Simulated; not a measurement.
# ZnO2, r2SCAN: a self-consistent calculation at fixed positions

Program: an electronic-structure code (development build), plane waves with its own PAW datasets. The cell is a known structure type with other elements put in, then strained and with its atoms displaced. It was generated, and needn't be a real material.

## Input

Lengths are in Å, energies in eV and positions fractional. Keys for the starting density, mixing and convergence are left out.

```yaml
crystal:
  lattice:
    - [0.108296, 2.455272, 2.447448]
    - [2.475958, 0.095799, 2.459946]
    - [2.500541, 2.492353, 0.071216]
  atoms:
    - { symbol: Zn, position: [0.019055, 0.96513, 0.037716] }
    - { symbol: O, position: [0.220707, 0.241977, 0.244666] }
    - { symbol: O, position: [0.761392, 0.757431, 0.737059] }
kpoints:
  mp_grid: { grid: [7, 6, 6], shift: [0.5, 0.5, 0.5] }
magnetization:
  spin_polarized: false
scf:
  occupations: { method: methfessel_paxton, width: 0.0129 }
  lower_state_search: "off"
hamiltonian:
  pseudopotentials: { kind: paw }
  xc: r2scan
basis:
  ecutwfc: 500
```

## Result

- Free energy: -4458.0988 eV per cell, -1486.0329 eV per atom (its zero depends on the PAW datasets)
- Energy extrapolated to zero smearing: -4458.0988 eV per cell
- Valence electrons: 24
- k-points at the start of the run: 126
- Spin: not polarised

Electrons near each atom are the smooth valence density's integral over a sphere (radii in Å: Zn 1.40, O 0.95). The spheres may overlap, only waves up to 11 Å⁻¹ are summed, and the values aren't ionic charges.

| Atom | Electrons |
|---|---|
| Zn 1 | 11.84 |
| O 2 | 5.51 |
| O 3 | 5.51 |

Long-wave Fourier components of the smooth valence density, as its integral over the cell times exp(-iG·r), in electrons:

| h k l | d, Å | Re | Im |
|---|---|---|---|
| 1 1 1 | 2.907 | 6.86 | -1.27 |
| 0 0 1 | 2.796 | 7.63 | -1.89 |
| 0 1 0 | 2.759 | 8.20 | 1.73 |
| 1 0 0 | 2.740 | 8.94 | -0.89 |
| 0 1 1 | 2.430 | -0.01 | -0.58 |
| 1 0 1 | 2.423 | -0.40 | -3.45 |
| 1 1 0 | 2.417 | 0.06 | 0.31 |
| 1 1 2 | 1.764 | 10.2 | -1.31 |
| 1 2 1 | 1.743 | 10.4 | 1.02 |
| 2 1 1 | 1.731 | 9.97 | -0.69 |
| 0 1 -1 | 1.692 | 9.53 | 2.22 |
| 1 0 -1 | 1.686 | 9.97 | 0.65 |
| 1 -1 0 | 1.671 | 9.57 | -1.60 |
| 1 2 2 | 1.504 | 5.49 | -0.66 |

This state isn't known to be the ground state.
